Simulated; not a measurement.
# Sr2MoFeO6, a composed functional: a self-consistent calculation at fixed positions

Program: an electronic-structure code (development build), plane waves with its own PAW datasets. The cell is strained, with displaced atoms. It was generated, and needn't be a real material.

## Input

Lengths are in Å, energies in eV and positions fractional. Keys for the starting density, mixing and convergence are left out.

```yaml
crystal:
  lattice:
    - [0.018872, 5.530983, 0.002299]
    - [5.460877, 0.018872, 0.000108]
    - [2.739798, 2.773296, -3.937139]
  atoms:
    - { symbol: Sr, position: [0.752954, 0.247893, 0.501662] }
    - { symbol: Sr, position: [0.244939, 0.746865, 0.511325] }
    - { symbol: Mo, position: [0.501709, 0.494938, 0.004086] }
    - { symbol: Fe, position: [0.995465, 0.998369, 0.00237] }
    - { symbol: O, position: [0.23567, 0.23559, 0.531804] }
    - { symbol: O, position: [0.762772, 0.762155, 0.476734] }
    - { symbol: O, position: [0.249919, 0.247523, 0.9982] }
    - { symbol: O, position: [0.247367, 0.756746, 0.998554] }
    - { symbol: O, position: [0.754552, 0.747502, 0.008145] }
    - { symbol: O, position: [0.755377, 0.245379, 0.992092] }
kpoints:
  mp_grid: { grid: [4, 4, 5], shift: [0.5, 0.0, 0.5] }
magnetization:
  spin_polarized: false
scf:
  occupations: { method: fermi_dirac }
  lower_state_search: "off"
hamiltonian:
  pseudopotentials: { kind: paw }
  xc:
    exchange: { pbe: { weight: 1.0, kappa: 0.663, mu: 0.225 } }
    correlation: pbesol
basis:
  ecutwfc: 420
```

## Result

- Free energy: -19971.7618 eV per cell, -1997.1762 eV per atom (its zero depends on the PAW datasets)
- Energy extrapolated to zero smearing: -19971.7219 eV per cell
- Valence electrons: 86
- k-points at the start of the run: 40
- Spin: not polarised

Electrons near each atom are the smooth valence density's integral over a sphere (radii in Å: Sr 1.40, Mo 1.40, Fe 1.40, O 0.95). The spheres may overlap, only waves up to 11 Å⁻¹ are summed, and the values aren't ionic charges.

| Atom | Electrons |
|---|---|
| Sr 1 | 8.05 |
| Sr 2 | 8.06 |
| Mo 3 | 13.17 |
| Fe 4 | 17.16 |
| O 5 | 5.71 |
| O 6 | 5.71 |
| O 7 | 5.71 |
| O 8 | 5.71 |
| O 9 | 5.72 |
| O 10 | 5.74 |

Long-wave Fourier components of the smooth valence density, as the integral over the cell of the density times exp(-iG·r), in electrons:

| h k l | d, Å | Re | Im |
|---|---|---|---|
| 1 0 0 | 4.528 | 4.85 | 0.48 |
| 1 0 1 | 4.525 | 4.73 | 0.49 |
| 0 1 0 | 4.488 | 4.42 | -0.17 |
| 0 1 1 | 4.488 | 4.71 | -0.11 |
| 0 0 1 | 3.938 | 20.4 | 0.44 |
| 1 1 1 | 3.899 | 20.3 | 0.66 |
| 1 -1 0 | 3.873 | 20.3 | -0.35 |
| 1 1 0 | 2.772 | 17.7 | 0.52 |
| 1 1 2 | 2.770 | 17.7 | 0.45 |
| 2 0 1 | 2.765 | 17.6 | 0.06 |
| 1 -1 -1 | 2.762 | 17.6 | 0.48 |
| 1 -1 1 | 2.760 | 17.6 | -1.27 |
| 0 2 1 | 2.730 | 17.3 | -0.08 |
| 1 0 -1 | 2.373 | 1.97 | 0.26 |

This state isn't known to be the ground state. Spin polarisation was switched off, and a magnetic state may lie much lower.
